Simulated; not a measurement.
# Rb3Au3AsSb, a composed functional: a self-consistent calculation at fixed positions

Program: an electronic-structure code (development build), plane waves with its own PAW datasets. The cell is a crystal's, with a point defect. It was generated, and needn't be a real material.

## Input

Lengths are in Å, energies in eV and positions fractional. Keys for the starting density, mixing and convergence are left out.

```yaml
crystal:
  lattice:
    - [3.190124, 5.525861, 0.000176]
    - [-3.190639, 5.526158, 0.000126]
    - [-3.190411, 1.842344, 7.160041]
  atoms:
    - { symbol: Rb, position: [0.506151, 0.011081, 0.50336] }
    - { symbol: Rb, position: [0.083913, 0.833652, 0.244021] }
    - { symbol: Rb, position: [0.920201, 0.152447, 0.75306] }
    - { symbol: Au, position: [0.501233, 0.497373, 0.003241] }
    - { symbol: Au, position: [0.000733, 0.492509, 0.991178] }
    - { symbol: Au, position: [0.535375, 0.971888, 0.008749] }
    - { symbol: As, position: [0.259879, 0.487451, 0.762085] }
    - { symbol: Sb, position: [0.792105, 0.467476, 0.284012] }
kpoints:
  mp_grid: { grid: [4, 4, 3], shift: [0.0, 0.0, 0.5] }
magnetization:
  spin_polarized: false
scf:
  occupations: { method: fermi_dirac, width: 0.0921 }
  lower_state_search: "off"
hamiltonian:
  pseudopotentials: { kind: paw }
  xc: { exchange: { rpbe: 0.36, slater: 0.64 }, correlation: vwn5 }
basis:
  ecutwfc: 420
```

## Result

- Free energy: -59927.6660 eV per cell, -7490.9583 eV per atom (its zero depends on the PAW datasets)
- Energy extrapolated to zero smearing: -59927.6658 eV per cell
- Valence electrons: 114
- k-points at the start of the run: 26
- Spin: not polarised

Electrons near each atom are the smooth valence density's integral over a sphere (radii in Å: Rb 1.40, Au 1.40, As 1.40, Sb 1.40). The spheres may overlap, only waves up to 11 Å⁻¹ are summed, and the values aren't ionic charges.

| Atom | Electrons |
|---|---|
| Rb 1 | 7.44 |
| Rb 2 | 7.48 |
| Rb 3 | 7.48 |
| Au 4 | 17.82 |
| Au 5 | 17.88 |
| Au 6 | 17.84 |
| As 7 | 14.13 |
| Sb 8 | 13.25 |

Long-wave Fourier components of the smooth valence density, as its integral over the cell times exp(-iG·r), in electrons:

| h k l | d, Å | Re | Im |
|---|---|---|---|
| 0 0 1 | 7.160 | 43.2 | 0.44 |
| 0 1 1 | 5.352 | -11.2 | 0.99 |
| 1 1 0 | 5.352 | -11.9 | 1.90 |
| 1 0 0 | 5.351 | -8.34 | 2.73 |
| 1 1 1 | 4.914 | -27.3 | 3.32 |
| 0 1 0 | 4.914 | -27.3 | -1.85 |
| 1 0 -1 | 4.913 | -27.4 | 1.66 |
| 0 1 2 | 3.851 | 8.12 | -5.08 |
| 1 0 1 | 3.851 | 7.74 | -1.84 |
| 1 1 -1 | 3.851 | 8.60 | 2.61 |
| 0 0 2 | 3.580 | 14.6 | 5.02 |
| 1 1 2 | 3.392 | -22.2 | -2.20 |
| 0 1 -1 | 3.392 | -23.5 | 4.39 |
| 1 0 -2 | 3.392 | -25.0 | 0.92 |

This state isn't known to be the ground state.
